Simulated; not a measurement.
# Ba2O6NaOs, PBE: a self-consistent calculation at fixed positions

Program: an electronic-structure code (development build), plane waves with its own PAW datasets. The cell matches entry 1535159 of the Crystallography Open Database, at 1.001 times its volume per atom.

## Input

Lengths are in Å, energies in eV and positions fractional. Keys for the starting density, mixing and convergence are left out.

```yaml
crystal:
  lattice:
    - [0.0, 4.144965, 4.144965]
    - [4.144965, 0.0, 4.144965]
    - [4.144965, 4.144965, 0.0]
  atoms:
    - { symbol: Ba, position: [0.25, 0.25, 0.25] }
    - { symbol: Ba, position: [0.75, 0.75, 0.75] }
    - { symbol: O, position: [0.7744, 0.2256, 0.2256] }
    - { symbol: O, position: [0.2256, 0.7744, 0.2256] }
    - { symbol: O, position: [0.2256, 0.7744, 0.7744] }
    - { symbol: O, position: [0.7744, 0.2256, 0.7744] }
    - { symbol: O, position: [0.2256, 0.2256, 0.7744] }
    - { symbol: O, position: [0.7744, 0.7744, 0.2256] }
    - { symbol: Na, position: [0.5, 0.5, 0.5] }
    - { symbol: Os, position: [0.0, 0.0, 0.0] }
kpoints:
  mp_grid: { grid: [4, 4, 4], shift: [0.0, 0.0, 0.0] }
magnetization:
  spin_polarized: false
scf:
  occupations: { method: fermi_dirac }
  lower_state_search: "off"
hamiltonian:
  pseudopotentials: { kind: paw }
  xc: pbe
basis:
  ecutwfc: 420
```

## Result

- Free energy: -28179.9282 eV per cell, -2817.9928 eV per atom (its zero depends on the PAW datasets)
- Energy extrapolated to zero smearing: -28179.8505 eV per cell
- Valence electrons: 81
- k-points at the start of the run: 8
- Spin: not polarised

Electrons near each atom are the smooth valence density's integral over a sphere (radii in Å: Ba 1.40, O 0.95, Na 1.40, Os 1.40). The spheres may overlap, only waves up to 11 Å⁻¹ are summed, and the values aren't ionic charges.

| Atom | Electrons |
|---|---|
| Ba 1 | 7.35 |
| Ba 2 | 7.35 |
| O 3 | 5.72 |
| O 4 | 5.72 |
| O 5 | 5.72 |
| O 6 | 5.72 |
| O 7 | 5.72 |
| O 8 | 5.72 |
| Na 9 | 8.64 |
| Os 10 | 16.34 |

Long-wave Fourier components of the smooth valence density, as its integral over the cell times exp(-iG·r), in electrons:

| h k l | d, Å | Re | Im |
|---|---|---|---|
| 0 0 1 | 4.786 | 9.38 | 0.00 |
| 0 1 0 | 4.786 | 9.38 | 0.00 |
| 1 0 0 | 4.786 | 9.38 | 0.00 |
| 1 1 1 | 4.786 | 9.38 | 0.00 |
| 0 1 1 | 4.145 | 18.9 | 0.00 |
| 1 0 1 | 4.145 | 18.9 | 0.00 |
| 1 1 0 | 4.145 | 18.9 | 0.00 |
| 0 1 -1 | 2.931 | 13.7 | 0.00 |
| 1 0 -1 | 2.931 | 13.7 | 0.00 |
| 1 1 2 | 2.931 | 13.7 | 0.00 |
| 1 -1 0 | 2.931 | 13.7 | 0.00 |
| 1 2 1 | 2.931 | 13.7 | 0.00 |
| 2 1 1 | 2.931 | 13.7 | 0.00 |
| 0 1 2 | 2.499 | -0.10 | 0.00 |

This state isn't known to be the ground state.
